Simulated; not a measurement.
# Cs4O8Li2V2, LDA: a self-consistent calculation at fixed positions

Program: an electronic-structure code (development build), plane waves with its own PAW datasets. The cell matches entry 1536671 of the Crystallography Open Database, at 1.042 times its volume per atom.

## Input

Lengths are in Å, energies in eV and positions fractional. Keys for the starting density, mixing and convergence are left out.

```yaml
crystal:
  lattice:
    - [3.09471585, 6.19754233, 0.0]
    - [3.09471585, -6.19754233, 0.0]
    - [0.0, 0.0, -8.26778304]
  atoms:
    - { symbol: Cs, position: [0.3936, 0.6064, 0.0489] }
    - { symbol: Cs, position: [0.6064, 0.3936, 0.5489] }
    - { symbol: O, position: [0.3626, 0.6374, 0.4132] }
    - { symbol: O, position: [0.6374, 0.3626, 0.9132] }
    - { symbol: O, position: [0.1024, 0.4254, 0.7118] }
    - { symbol: O, position: [0.8976, 0.5746, 0.2118] }
    - { symbol: O, position: [0.5746, 0.8976, 0.7118] }
    - { symbol: O, position: [0.4254, 0.1024, 0.2118] }
    - { symbol: Li, position: [0.8011, 0.1989, 0.8191] }
    - { symbol: Li, position: [0.1989, 0.8011, 0.3191] }
    - { symbol: Cs, position: [0.9317, 0.0683, 0.4074] }
    - { symbol: Cs, position: [0.0683, 0.9317, 0.9074] }
    - { symbol: O, position: [0.1617, 0.8383, 0.5609] }
    - { symbol: O, position: [0.8383, 0.1617, 0.0609] }
    - { symbol: V, position: [0.302, 0.698, 0.6059] }
    - { symbol: V, position: [0.698, 0.302, 0.1059] }
kpoints:
  mp_grid: { grid: [3, 3, 2], shift: [0.0, 0.0, 0.5] }
magnetization:
  spin_polarized: false
scf:
  occupations: { method: fermi_dirac }
  lower_state_search: "off"
hamiltonian:
  pseudopotentials: { kind: paw }
  xc: lda
basis:
  ecutwfc: 420
```

## Result

- Free energy: -32601.7233 eV per cell, -2037.6077 eV per atom (its zero depends on the PAW datasets)
- Energy extrapolated to zero smearing: -32601.7233 eV per cell
- Valence electrons: 116
- k-points at the start of the run: 4
- Spin: not polarised

Electrons near each atom are the smooth valence density's integral over a sphere (radii in Å: Cs 1.40, O 0.95, Li 1.40, V 1.40). The spheres may overlap, only waves up to 11 Å⁻¹ are summed, and the values aren't ionic charges.

| Atom | Electrons |
|---|---|
| Cs 1 | 6.67 |
| Cs 2 | 6.67 |
| O 3 | 5.61 |
| O 4 | 5.61 |
| O 5 | 5.62 |
| O 6 | 5.62 |
| O 7 | 5.62 |
| O 8 | 5.62 |
| Li 9 | 3.50 |
| Li 10 | 3.50 |
| Cs 11 | 6.67 |
| Cs 12 | 6.67 |
| O 13 | 5.61 |
| O 14 | 5.61 |
| V 15 | 14.20 |
| V 16 | 14.20 |

Long-wave Fourier components of the smooth valence density, as its integral over the cell times exp(-iG·r), in electrons:

| h k l | d, Å | Re | Im |
|---|---|---|---|
| 1 -1 0 | 6.197 | -27.2 | 0.00 |
| 0 1 0 | 5.537 | -6.38 | 0.00 |
| 1 0 0 | 5.537 | -6.38 | 0.00 |
| 1 -1 1 | 4.959 | -12.2 | -10.4 |
| 1 -1 -1 | 4.959 | 12.2 | -10.4 |
| 0 1 1 | 4.601 | -9.23 | -23.0 |
| 0 1 -1 | 4.601 | 9.23 | -23.0 |
| 1 0 1 | 4.601 | 9.23 | 23.0 |
| 1 0 -1 | 4.601 | -9.23 | 23.0 |
| 0 0 2 | 4.134 | 7.40 | -20.1 |
| 1 -1 2 | 3.439 | 6.02 | 20.6 |
| 1 -1 -2 | 3.439 | 6.02 | -20.6 |
| 1 -2 0 | 3.436 | 17.1 | 0.00 |
| 2 -1 0 | 3.436 | 17.1 | 0.00 |

This state isn't known to be the ground state.
